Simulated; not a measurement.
# Zn7S8, r2SCAN: a self-consistent calculation at fixed positions

Program: an electronic-structure code (development build), plane waves with its own PAW datasets. The cell is a crystal's, with a point defect. It was generated, and needn't be a real material.

## Input

Lengths are in Å, energies in eV and positions fractional. Keys for the starting density, mixing and convergence are left out.

```yaml
crystal:
  lattice:
    - [0.0, 5.43802696, 5.43802696]
    - [5.43802696, 0.0, 5.43802696]
    - [5.43802696, 5.43802696, 0.0]
  atoms:
    - { symbol: Zn, position: [0.0, 0.0, 0.5] }
    - { symbol: Zn, position: [0.0, 0.5, 0.0] }
    - { symbol: Zn, position: [0.0, 0.5, 0.5] }
    - { symbol: Zn, position: [0.5, 0.0, 0.0] }
    - { symbol: Zn, position: [0.5, 0.0, 0.5] }
    - { symbol: Zn, position: [0.5, 0.5, 0.0] }
    - { symbol: Zn, position: [0.5, 0.5, 0.5] }
    - { symbol: S, position: [0.125, 0.125, 0.125], spin: -3.0 }
    - { symbol: S, position: [0.125, 0.125, 0.625], spin: -3.0 }
    - { symbol: S, position: [0.125, 0.625, 0.125], spin: 3.0 }
    - { symbol: S, position: [0.125, 0.625, 0.625] }
    - { symbol: S, position: [0.625, 0.125, 0.125], spin: -3.0 }
    - { symbol: S, position: [0.625, 0.125, 0.625] }
    - { symbol: S, position: [0.625, 0.625, 0.125] }
    - { symbol: S, position: [0.625, 0.625, 0.625] }
kpoints:
  mp_grid: { grid: [3, 3, 3], shift: [0.0, 0.0, 0.0] }
magnetization:
  spin_polarized: true
scf:
  occupations: { method: gaussian, width: 0.0136 }
  lower_state_search: "off"
hamiltonian:
  pseudopotentials: { kind: paw }
  xc: r2scan
basis:
  ecutwfc: 500
total_charge: -1
```

## Result

- Free energy: -30532.7477 eV per cell, -2035.5165 eV per atom (its zero depends on the PAW datasets)
- Valence electrons: 133
- Spin: collinear
- Total spin moment of the cell: about -1.0 μB

Electrons near each atom are the smooth valence density's integral over a sphere (radii in Å: Zn 1.40, S 1.32). The spheres may overlap, only waves up to 11 Å⁻¹ are summed, and the values aren't ionic charges. The spin moments are the program's own, from other spheres that don't overlap.

| Atom | Electrons | Spin moment, μB |
|---|---|---|
| Zn 1 | 11.41 | -0.01 |
| Zn 2 | 11.41 | -0.01 |
| Zn 3 | 11.41 | -0.01 |
| Zn 4 | 11.41 | -0.01 |
| Zn 5 | 11.41 | -0.01 |
| Zn 6 | 11.41 | -0.01 |
| Zn 7 | 11.36 | 0.00 |
| S 8 | 5.34 | -0.16 |
| S 9 | 5.34 | -0.16 |
| S 10 | 5.34 | -0.16 |
| S 11 | 5.48 | -0.01 |
| S 12 | 5.34 | -0.16 |
| S 13 | 5.48 | -0.01 |
| S 14 | 5.48 | -0.01 |
| S 15 | 5.48 | -0.01 |

Long-wave Fourier components of the smooth valence density, as its integral over the cell times exp(-iG·r), in electrons:

| h k l | d, Å | Re | Im |
|---|---|---|---|
| 0 0 1 | 6.279 | -10.7 | -0.11 |
| 0 1 0 | 6.279 | -10.7 | -0.11 |
| 1 0 0 | 6.279 | -10.7 | -0.11 |
| 1 1 1 | 6.279 | -10.7 | 0.11 |
| 0 1 1 | 5.438 | -10.5 | 0.00 |
| 1 0 1 | 5.438 | -10.5 | 0.00 |
| 1 1 0 | 5.438 | -10.5 | 0.00 |
| 0 1 -1 | 3.845 | -9.31 | 0.00 |
| 1 0 -1 | 3.845 | -9.31 | 0.00 |
| 1 1 2 | 3.845 | -9.31 | 0.00 |
| 1 2 1 | 3.845 | -9.31 | 0.00 |
| 1 -1 0 | 3.845 | -9.31 | 0.00 |
| 2 1 1 | 3.845 | -9.31 | 0.00 |
| 0 1 2 | 3.279 | -8.74 | 0.08 |

This state isn't known to be the ground state.
